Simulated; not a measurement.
# Pr2Sn6, a composed functional: a self-consistent calculation at fixed positions

Program: an electronic-structure code (development build), plane waves with its own PAW datasets. The cell matches entry 1537948 of the Crystallography Open Database, at 1.038 times its volume per atom.

## Input

Lengths are in Å, energies in eV and positions fractional. Keys for the starting density, mixing and convergence are left out.

```yaml
crystal:
  lattice:
    - [4.77451925, 0.0, 0.0]
    - [0.0, 9.5490385, 0.0]
    - [0.0, 0.0, 4.77451925]
  atoms:
    - { symbol: Pr, position: [0.0, 0.0, 0.0], spin: 2.0 }
    - { symbol: Pr, position: [0.0, 0.5, 0.0], spin: 2.0 }
    - { symbol: Sn, position: [0.0, 0.25, 0.5], spin: 0.0 }
    - { symbol: Sn, position: [0.0, 0.75, 0.5], spin: 0.0 }
    - { symbol: Sn, position: [0.5, 0.0, 0.5], spin: 0.0 }
    - { symbol: Sn, position: [0.5, 0.5, 0.5], spin: 0.0 }
    - { symbol: Sn, position: [0.5, 0.25, 0.0], spin: 0.0 }
    - { symbol: Sn, position: [0.5, 0.75, 0.0], spin: 0.0 }
kpoints:
  mp_grid: { grid: [4, 2, 4], shift: [0.5, 0.0, 0.5] }
magnetization:
  spin_polarized: true
scf:
  occupations: { method: fermi_dirac, width: 0.0395 }
hamiltonian:
  pseudopotentials: { kind: paw }
  xc: { exchange: r2scan, correlation: pbesol }
basis:
  ecutwfc: 500
```

## Result

- Free energy: -50208.7190 eV per cell, -6276.0899 eV per atom (its zero depends on the PAW datasets)
- Energy extrapolated to zero smearing: -50208.7021 eV per cell
- Valence electrons: 110
- k-points at the start of the run: 16 (the crystal's symmetry wasn't imposed)
- Spin: collinear
- Total spin moment of the cell: about 5.0 μB

Electrons near each atom are the smooth valence density's integral over a sphere (radii in Å: Pr 1.40, Sn 1.40). The spheres may overlap, only waves up to 11 Å⁻¹ are summed, and the values aren't ionic charges. The spin moments are the program's own, from other spheres that don't overlap.

| Atom | Electrons | Spin moment, μB |
|---|---|---|
| Pr 1 | 10.49 | 2.36 |
| Pr 2 | 10.49 | 2.36 |
| Sn 3 | 12.20 | 0.02 |
| Sn 4 | 12.20 | 0.02 |
| Sn 5 | 12.21 | 0.00 |
| Sn 6 | 12.21 | 0.00 |
| Sn 7 | 12.20 | 0.01 |
| Sn 8 | 12.20 | 0.01 |

Long-wave Fourier components of the smooth valence density, as its integral over the cell times exp(-iG·r), in electrons:

| h k l | d, Å | Re | Im |
|---|---|---|---|
| 0 0 1 | 4.774 | -3.97 | 0.00 |
| 0 2 0 | 4.774 | -3.95 | 0.00 |
| 1 0 0 | 4.774 | -3.97 | 0.00 |
| 0 2 1 | 3.376 | -4.99 | 0.00 |
| 0 2 -1 | 3.376 | -4.99 | 0.00 |
| 1 0 1 | 3.376 | -4.96 | 0.00 |
| 1 0 -1 | 3.376 | -4.96 | 0.00 |
| 1 2 0 | 3.376 | -4.99 | 0.00 |
| 1 -2 0 | 3.376 | -4.99 | 0.00 |
| 1 2 1 | 2.757 | 55.1 | 0.00 |
| 1 2 -1 | 2.757 | 55.1 | 0.00 |
| 1 -2 1 | 2.757 | 55.1 | 0.00 |
| 1 -2 -1 | 2.757 | 55.1 | 0.00 |
| 0 0 2 | 2.387 | 46.4 | 0.00 |

This state isn't known to be the ground state. An open f shell has many self-consistent states, and a run often ends in a higher one.
